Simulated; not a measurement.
# Ga8P7, r2SCAN: a self-consistent calculation at fixed positions

Program: an electronic-structure code (development build), plane waves with its own PAW datasets. The cell is a crystal's, with a point defect. It was generated, and needn't be a real material.

## Input

Lengths are in Å, energies in eV and positions fractional. Keys for the starting density, mixing and convergence are left out.

```yaml
crystal:
  lattice:
    - [0.0, 5.53157757, 5.53157757]
    - [5.53157757, 0.0, 5.53157757]
    - [5.53157757, 5.53157757, 0.0]
  atoms:
    - { symbol: Ga, position: [0.0, 0.0, 0.0] }
    - { symbol: Ga, position: [0.0, 0.0, 0.5] }
    - { symbol: Ga, position: [0.0, 0.5, 0.0] }
    - { symbol: Ga, position: [0.0, 0.5, 0.5], spin: 0.25 }
    - { symbol: Ga, position: [0.5, 0.0, 0.0] }
    - { symbol: Ga, position: [0.5, 0.0, 0.5], spin: 0.25 }
    - { symbol: Ga, position: [0.5, 0.5, 0.0], spin: 0.25 }
    - { symbol: Ga, position: [0.5, 0.5, 0.5], spin: 0.25 }
    - { symbol: P, position: [0.125, 0.125, 0.125] }
    - { symbol: P, position: [0.125, 0.125, 0.625] }
    - { symbol: P, position: [0.125, 0.625, 0.125] }
    - { symbol: P, position: [0.125, 0.625, 0.625] }
    - { symbol: P, position: [0.625, 0.125, 0.125] }
    - { symbol: P, position: [0.625, 0.125, 0.625] }
    - { symbol: P, position: [0.625, 0.625, 0.125] }
kpoints:
  mp_grid: { grid: [3, 3, 3], shift: [0.0, 0.0, 0.0] }
magnetization:
  spin_polarized: true
scf:
  occupations: { method: fermi_dirac }
hamiltonian:
  pseudopotentials: { kind: paw }
  xc: r2scan
basis:
  ecutwfc: 500
total_charge: 2
```

## Result

- Free energy: -35652.7982 eV per cell, -2376.8532 eV per atom (its zero depends on the PAW datasets)
- Energy extrapolated to zero smearing: -35652.7154 eV per cell
- Valence electrons: 137
- k-points at the start of the run: 4
- Spin: collinear, with every site's spin moment under 0.01 μB

Electrons near each atom are the smooth valence density's integral over a sphere (radii in Å: Ga 1.40, P 1.39). The spheres may overlap, only waves up to 11 Å⁻¹ are summed, and the values aren't ionic charges.

| Atom | Electrons |
|---|---|
| Ga 1 | 12.11 |
| Ga 2 | 12.11 |
| Ga 3 | 12.11 |
| Ga 4 | 11.90 |
| Ga 5 | 12.11 |
| Ga 6 | 11.90 |
| Ga 7 | 11.90 |
| Ga 8 | 11.90 |
| P 9 | 4.50 |
| P 10 | 4.50 |
| P 11 | 4.50 |
| P 12 | 4.50 |
| P 13 | 4.50 |
| P 14 | 4.50 |
| P 15 | 4.50 |

Long-wave Fourier components of the smooth valence density, as its integral over the cell times exp(-iG·r), in electrons:

| h k l | d, Å | Re | Im |
|---|---|---|---|
| 1 1 1 | 6.387 | -2.97 | -2.91 |
| 0 0 1 | 6.387 | 2.97 | -2.91 |
| 0 1 0 | 6.387 | 2.97 | -2.91 |
| 1 0 0 | 6.387 | 2.97 | -2.91 |
| 0 1 1 | 5.532 | 0.00 | 3.81 |
| 1 0 1 | 5.532 | 0.00 | 3.81 |
| 1 1 0 | 5.532 | 0.00 | 3.81 |
| 1 2 1 | 3.911 | 2.84 | 0.00 |
| 2 1 1 | 3.911 | 2.84 | 0.00 |
| 0 1 -1 | 3.911 | -2.84 | 0.00 |
| 1 0 -1 | 3.911 | -2.84 | 0.00 |
| 1 1 2 | 3.911 | 2.84 | 0.00 |
| 1 -1 0 | 3.911 | -2.84 | 0.00 |
| 0 2 1 | 3.336 | -1.52 | -1.57 |

This state isn't known to be the ground state.
